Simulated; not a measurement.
# NaPdSe2O8, PBE: a self-consistent calculation at fixed positions

Program: an electronic-structure code (development build), plane waves with its own PAW datasets. The cell is a known structure type with other elements put in, at an estimated volume. It was generated, and needn't be a real material.

## Input

Lengths are in Å, energies in eV and positions fractional. Keys for the starting density, mixing and convergence are left out.

```yaml
crystal:
  lattice:
    - [4.156773, 2.739703, 0.0]
    - [4.156773, -2.739703, 0.0]
    - [0.308574, 0.0, -7.24139]
  atoms:
    - { symbol: Na, position: [0.0, 0.0, 0.5] }
    - { symbol: Pd, position: [0.0, 0.0, 0.0] }
    - { symbol: Se, position: [0.3652, 0.3652, 0.77589] }
    - { symbol: Se, position: [0.6348, 0.6348, 0.22411] }
    - { symbol: O, position: [0.2362, 0.2362, 0.9565] }
    - { symbol: O, position: [0.7638, 0.7638, 0.0435] }
    - { symbol: O, position: [0.2862, 0.2862, 0.5754] }
    - { symbol: O, position: [0.7138, 0.7138, 0.4246] }
    - { symbol: O, position: [0.7285, 0.2359, 0.7952] }
    - { symbol: O, position: [0.7641, 0.2715, 0.2048] }
    - { symbol: O, position: [0.2715, 0.7641, 0.2048] }
    - { symbol: O, position: [0.2359, 0.7285, 0.7952] }
kpoints:
  mp_grid: { grid: [4, 4, 3], shift: [0.0, 0.0, 0.0] }
magnetization:
  spin_polarized: false
scf:
  occupations: { method: gaussian, width: 0.2509 }
  lower_state_search: "off"
hamiltonian:
  pseudopotentials: { kind: paw }
  xc: pbe
basis:
  ecutwfc: 420
```

## Result

- Free energy: -23925.1252 eV per cell, -1993.7604 eV per atom (its zero depends on the PAW datasets)
- Energy extrapolated to zero smearing: -23925.0627 eV per cell
- Valence electrons: 107
- k-points at the start of the run: 17
- Spin: not polarised

Electrons near each atom are the smooth valence density's integral over a sphere (radii in Å: Na 1.40, Pd 1.40, Se 1.40, O 0.95). The spheres may overlap, only waves up to 11 Å⁻¹ are summed, and the values aren't ionic charges.

| Atom | Electrons |
|---|---|
| Na 1 | 8.22 |
| Pd 2 | 17.67 |
| Se 3 | 18.11 |
| Se 4 | 18.11 |
| O 5 | 5.81 |
| O 6 | 5.81 |
| O 7 | 5.76 |
| O 8 | 5.76 |
| O 9 | 5.77 |
| O 10 | 5.77 |
| O 11 | 5.77 |
| O 12 | 5.77 |

Long-wave Fourier components of the smooth valence density, as its integral over the cell times exp(-iG·r), in electrons:

| h k l | d, Å | Re | Im |
|---|---|---|---|
| 0 0 1 | 7.241 | 19.9 | 0.00 |
| 0 1 0 | 4.574 | 3.02 | 0.00 |
| 1 0 0 | 4.574 | 3.02 | 0.00 |
| 1 1 0 | 4.153 | 18.7 | 0.00 |
| 0 1 1 | 3.909 | 31.4 | 0.00 |
| 1 0 1 | 3.909 | 31.4 | 0.00 |
| 0 1 -1 | 3.827 | -18.6 | 0.00 |
| 1 0 -1 | 3.827 | -18.6 | 0.00 |
| 1 1 1 | 3.671 | -19.2 | 0.00 |
| 0 0 2 | 3.621 | -4.38 | 0.00 |
| 1 1 -1 | 3.538 | 37.2 | 0.00 |
| 0 1 2 | 2.872 | 32.7 | 0.00 |
| 1 0 2 | 2.872 | 32.7 | 0.00 |
| 0 1 -2 | 2.807 | 27.4 | 0.00 |

This state isn't known to be the ground state.
